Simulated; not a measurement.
# S2CuCr, r2SCAN: a self-consistent calculation at fixed positions

Program: an electronic-structure code (development build), plane waves with its own PAW datasets. The cell matches entry 1525528 of the Crystallography Open Database, at 0.964 times its volume per atom.

## Input

Lengths are in Å, energies in eV and positions fractional. Keys for the starting density, mixing and convergence are left out.

```yaml
crystal:
  lattice:
    - [1.7200919, 0.99309866, 6.15386836]
    - [-1.7200919, 0.99309866, 6.15386836]
    - [0.0, -1.98618745, 6.15386836]
  atoms:
    - { symbol: S, position: [0.735, 0.735, 0.735], spin: 0.0 }
    - { symbol: S, position: [0.2579, 0.2579, 0.2579], spin: 0.0 }
    - { symbol: Cu, position: [0.8517, 0.8517, 0.8517], spin: 1.0 }
    - { symbol: Cr, position: [0.0, 0.0, 0.0], spin: -3.0 }
kpoints:
  mp_grid: { grid: [6, 6, 6], shift: [0.5, 0.5, 0.5] }
magnetization:
  spin_polarized: true
scf:
  occupations: { method: fermi_dirac }
hamiltonian:
  pseudopotentials: { kind: paw }
  xc: r2scan
basis:
  ecutwfc: 500
```

## Result

- Free energy: -11828.5963 eV per cell, -2957.1491 eV per atom (its zero depends on the PAW datasets)
- Energy extrapolated to zero smearing: -11828.5953 eV per cell
- Valence electrons: 45
- k-points at the start of the run: 28
- Spin: collinear
- Total spin moment of the cell: about -3.0 μB

Electrons near each atom are the smooth valence density's integral over a sphere (radii in Å: S 1.32, Cu 1.40, Cr 1.40). The spheres may overlap, only waves up to 11 Å⁻¹ are summed, and the values aren't ionic charges. The spin moments are the program's own, from other spheres that don't overlap.

| Atom | Electrons | Spin moment, μB |
|---|---|---|
| S 1 | 5.62 | 0.06 |
| S 2 | 5.62 | 0.01 |
| Cu 3 | 18.71 | -0.01 |
| Cr 4 | 13.51 | -2.70 |

Long-wave Fourier components of the smooth valence density, as its integral over the cell times exp(-iG·r), in electrons:

| h k l | d, Å | Re | Im |
|---|---|---|---|
| 1 1 1 | 6.154 | -2.03 | 6.09 |
| 2 2 2 | 3.077 | 15.9 | -10.1 |
| 0 1 0 | 2.941 | 17.5 | 11.6 |
| 1 0 0 | 2.941 | 17.5 | 11.6 |
| 0 0 1 | 2.941 | 17.5 | 11.6 |
| 0 1 1 | 2.835 | 0.19 | 13.4 |
| 1 0 1 | 2.835 | 0.19 | 13.4 |
| 1 1 0 | 2.835 | 0.19 | 13.4 |
| 1 2 1 | 2.503 | 0.53 | -7.05 |
| 2 1 1 | 2.503 | 0.53 | -7.05 |
| 1 1 2 | 2.503 | 0.53 | -7.05 |
| 1 2 2 | 2.319 | 5.94 | -12.8 |
| 2 1 2 | 2.319 | 5.94 | -12.8 |
| 2 2 1 | 2.319 | 5.94 | -12.8 |

This state isn't known to be the ground state.
